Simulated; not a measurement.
# Ru2Cl2S2O5, a composed functional +U: a self-consistent calculation at fixed positions

Program: an electronic-structure code (development build), plane waves with its own PAW datasets. The cell is a known structure type with other elements put in, at an estimated volume. It was generated, and needn't be a real material.

## Input

Lengths are in Å, energies in eV and positions fractional. Keys for the starting density, mixing and convergence are left out.

```yaml
crystal:
  lattice:
    - [0.0, 3.72055436, 0.0]
    - [3.72055436, 0.0, 0.0]
    - [1.86027718, 1.86027718, -11.18601847]
  atoms:
    - { symbol: Ru, position: [0.16616, 0.16616, 0.66768] }
    - { symbol: Ru, position: [0.83384, 0.83384, 0.33232] }
    - { symbol: Cl, position: [0.57811, 0.57811, 0.84378] }
    - { symbol: Cl, position: [0.42189, 0.42189, 0.15622] }
    - { symbol: S, position: [0.70368, 0.70368, 0.59264] }
    - { symbol: S, position: [0.29632, 0.29632, 0.40736] }
    - { symbol: O, position: [0.5, 0.5, 0.0] }
    - { symbol: O, position: [0.0975, 0.5975, 0.805] }
    - { symbol: O, position: [0.5975, 0.0975, 0.805] }
    - { symbol: O, position: [0.9025, 0.4025, 0.195] }
    - { symbol: O, position: [0.4025, 0.9025, 0.195] }
kpoints:
  mp_grid: { grid: [5, 5, 2], shift: [0.0, 0.0, 0.0] }
magnetization:
  spin_polarized: false
scf:
  occupations: { method: cold, width: 0.022 }
  lower_state_search: "off"
hamiltonian:
  pseudopotentials: { kind: paw }
  xc:
    exchange: { pbe: { weight: 1.0, kappa: 1.236, mu: 0.1091 } }
    correlation: pbe
  hubbard:
    projectors: all-electron-ortho-atomic
    sites: [{ species: Ru, l: d, u_eff: 2.46 }]
basis:
  ecutwfc: 420
```

## Result

- Free energy: -18232.8662 eV per cell, -1657.5333 eV per atom (its zero depends on the PAW datasets)
- Energy extrapolated to zero smearing: -18232.8667 eV per cell
- Valence electrons: 88
- k-points at the start of the run: 18
- Spin: not polarised

Electrons near each atom are the smooth valence density's integral over a sphere (radii in Å: Ru 1.40, Cl 1.28, S 1.32, O 0.95). The spheres may overlap, only waves up to 11 Å⁻¹ are summed, and the values aren't ionic charges.

| Atom | Electrons |
|---|---|
| Ru 1 | 14.61 |
| Ru 2 | 14.61 |
| Cl 3 | 6.74 |
| Cl 4 | 6.74 |
| S 5 | 4.99 |
| S 6 | 4.99 |
| O 7 | 5.65 |
| O 8 | 5.52 |
| O 9 | 5.52 |
| O 10 | 5.52 |
| O 11 | 5.52 |

Eigenvalues of the Hubbard occupation matrices (for one spin):

- Ru 1 4d: 0.50 0.63 0.64 0.81 0.89
- Ru 2 4d: 0.50 0.63 0.64 0.81 0.89

Long-wave Fourier components of the smooth valence density, as its integral over the cell times exp(-iG·r), in electrons:

| h k l | d, Å | Re | Im |
|---|---|---|---|
| 0 0 1 | 11.186 | -3.44 | 0.00 |
| 0 0 2 | 5.593 | -25.6 | 0.00 |
| 0 0 3 | 3.729 | 3.93 | 0.00 |
| 0 1 0 | 3.670 | -2.70 | 0.00 |
| 0 1 1 | 3.670 | -2.70 | 0.00 |
| 1 0 0 | 3.670 | -2.70 | 0.00 |
| 1 0 1 | 3.670 | -2.70 | 0.00 |
| 0 1 2 | 3.329 | -21.6 | 0.00 |
| 0 1 -1 | 3.329 | -21.6 | 0.00 |
| 1 0 2 | 3.329 | -21.6 | 0.00 |
| 1 0 -1 | 3.329 | -21.6 | 0.00 |
| 0 1 3 | 2.861 | 4.78 | 0.00 |
| 0 1 -2 | 2.861 | 4.78 | 0.00 |
| 1 0 3 | 2.861 | 4.78 | 0.00 |

This state isn't known to be the ground state.
